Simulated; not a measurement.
# LuLiP2H4O4, r2SCAN: a self-consistent calculation at fixed positions

Program: an electronic-structure code (development build), plane waves with its own PAW datasets. The cell is a crystal's, with a point defect. It was generated, and needn't be a real material.

## Input

Lengths are in Å, energies in eV and positions fractional. Keys for the starting density, mixing and convergence are left out.

```yaml
crystal:
  lattice:
    - [-0.003036, 5.473766, -0.003609]
    - [4.818267, -2.739557, -0.000499]
    - [2.114003, 0.003051, -6.413189]
  atoms:
    - { symbol: Lu, position: [0.250354, 0.994206, 0.000144] }
    - { symbol: Li, position: [0.740693, 0.985918, 0.026126] }
    - { symbol: P, position: [0.827278, 0.640234, 0.744392] }
    - { symbol: P, position: [0.175339, 0.388529, 0.275664] }
    - { symbol: H, position: [0.658086, 0.667336, 0.581887] }
    - { symbol: H, position: [0.978951, 0.307424, 0.426176] }
    - { symbol: H, position: [0.334811, 0.30009, 0.401875] }
    - { symbol: H, position: [0.051322, 0.726769, 0.549415] }
    - { symbol: O, position: [0.905792, 0.840322, 0.84771] }
    - { symbol: O, position: [0.091238, 0.133421, 0.146356] }
    - { symbol: O, position: [0.669762, 0.270244, 0.860346] }
    - { symbol: O, position: [0.355895, 0.70622, 0.166026] }
kpoints:
  mp_grid: { grid: [4, 4, 3], shift: [0.0, 0.0, 0.5] }
magnetization:
  spin_polarized: false
scf:
  occupations: { method: fermi_dirac }
  lower_state_search: "off"
hamiltonian:
  pseudopotentials: { kind: paw }
  xc: r2scan
basis:
  ecutwfc: 500
```

## Result

- Free energy: -18805.7765 eV per cell, -1567.1480 eV per atom (its zero depends on the PAW datasets)
- Energy extrapolated to zero smearing: -18805.7152 eV per cell
- Valence electrons: 66
- k-points at the start of the run: 26
- Spin: not polarised

Electrons near each atom are the smooth valence density's integral over a sphere (radii in Å: Lu 1.40, Li 1.40, P 1.39, H 0.66, O 0.95). The spheres may overlap, only waves up to 11 Å⁻¹ are summed, and the values aren't ionic charges.

| Atom | Electrons |
|---|---|
| Lu 1 | 23.77 |
| Li 2 | 3.73 |
| P 3 | 7.66 |
| P 4 | 7.23 |
| H 5 | 0.73 |
| H 6 | 0.86 |
| H 7 | 0.80 |
| H 8 | 0.65 |
| O 9 | 6.18 |
| O 10 | 5.91 |
| O 11 | 5.82 |
| O 12 | 6.05 |

Long-wave Fourier components of the smooth valence density, as its integral over the cell times exp(-iG·r), in electrons:

| h k l | d, Å | Re | Im |
|---|---|---|---|
| 0 0 1 | 6.412 | 34.2 | -1.07 |
| 1 -1 0 | 4.700 | 4.50 | -18.1 |
| 1 0 0 | 4.694 | 6.56 | -18.1 |
| 0 1 0 | 4.574 | 21.8 | 1.60 |
| 0 1 1 | 4.439 | 22.8 | 0.67 |
| 1 0 1 | 4.119 | -15.8 | -15.8 |
| 1 -1 -1 | 4.118 | -14.5 | -17.8 |
| 1 -1 1 | 3.531 | 13.0 | -17.4 |
| 1 0 -1 | 3.525 | 15.8 | -16.3 |
| 0 1 -1 | 3.270 | 26.0 | 0.15 |
| 0 0 2 | 3.206 | 11.7 | 0.37 |
| 0 1 2 | 3.126 | 24.6 | -2.14 |
| 1 0 2 | 2.873 | -10.6 | -14.0 |
| 1 -1 -2 | 2.871 | -9.50 | -14.8 |

This state isn't known to be the ground state.
